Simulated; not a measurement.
# In2Ca4Ga2Si, HSE06: a self-consistent calculation at fixed positions

Program: an electronic-structure code (development build), plane waves with its own PAW datasets. The cell is a crystal's, with a point defect. It was generated, and needn't be a real material.

## Input

Lengths are in Å, energies in eV and positions fractional. Keys for the starting density, mixing and convergence are left out.

```yaml
crystal:
  lattice:
    - [3.925314, -0.023799, 0.024101]
    - [2.030724, -10.693897, 0.308007]
    - [-0.033906, 0.145576, -5.020399]
  atoms:
    - { symbol: In, position: [0.037872, 0.916731, 0.749699] }
    - { symbol: In, position: [0.983426, 0.086684, 0.273671] }
    - { symbol: Ca, position: [0.20457, 0.570119, 0.771135] }
    - { symbol: Ca, position: [0.779511, 0.439802, 0.239304] }
    - { symbol: Ga, position: [0.810652, 0.403024, 0.746711] }
    - { symbol: Ga, position: [0.213498, 0.605144, 0.256583] }
    - { symbol: Ca, position: [0.363721, 0.242918, 0.742845] }
    - { symbol: Ca, position: [0.639099, 0.755343, 0.233915] }
    - { symbol: Si, position: [0.527495, 0.003451, 0.534205] }
kpoints:
  mp_grid: { grid: [3, 1, 3], shift: [0, 0, 0] }
magnetization:
  spin_polarized: false
scf:
  occupations: { method: fermi_dirac }
hamiltonian:
  pseudopotentials: { kind: paw }
  xc: hse06
basis:
  ecutwfc: 420
```

## Result

The hybrid ran on the mesh above. Its free energy and density were then corrected to a 5×2×4 mesh, by adding the change that a PBE run showed between the two meshes.

- Free energy: -26671.9196 eV per cell, -2963.5466 eV per atom (its zero depends on the PAW datasets)
- Valence electrons: 96
- k-points at the start of the run: 5
- Spin: not polarised

Electrons near each atom are the smooth valence density's integral over a sphere (radii in Å: In 1.40, Ca 1.40, Ga 1.40, Si 1.40). The spheres may overlap, only waves up to 11 Å⁻¹ are summed, and the values aren't ionic charges.

| Atom | Electrons |
|---|---|
| In 1 | 11.62 |
| In 2 | 11.53 |
| Ca 3 | 8.82 |
| Ca 4 | 8.82 |
| Ga 5 | 12.39 |
| Ga 6 | 12.44 |
| Ca 7 | 8.62 |
| Ca 8 | 8.63 |
| Si 9 | 3.71 |

Long-wave Fourier components of the smooth valence density, as its integral over the cell times exp(-iG·r), in electrons:

| h k l | d, Å | Re | Im |
|---|---|---|---|
| 0 1 0 | 10.668 | -11.9 | 0.76 |
| 0 2 0 | 5.334 | 15.0 | -1.56 |
| 0 0 1 | 5.014 | -2.86 | 0.67 |
| 0 1 -1 | 4.640 | -16.4 | 1.29 |
| 0 1 1 | 4.442 | 7.40 | 2.62 |
| 1 1 0 | 3.868 | 13.6 | -1.54 |
| 1 0 0 | 3.852 | 16.7 | -1.12 |
| 0 2 -1 | 3.761 | 22.5 | 0.01 |
| 0 3 0 | 3.556 | 1.75 | -0.20 |
| 0 2 1 | 3.554 | -25.6 | 2.20 |
| 1 2 0 | 3.454 | -6.71 | 1.62 |
| 1 -1 0 | 3.419 | -3.02 | -0.39 |
| 1 1 -1 | 3.097 | 6.47 | 1.71 |
| 1 0 -1 | 3.058 | -4.75 | -1.29 |

This state isn't known to be the ground state.
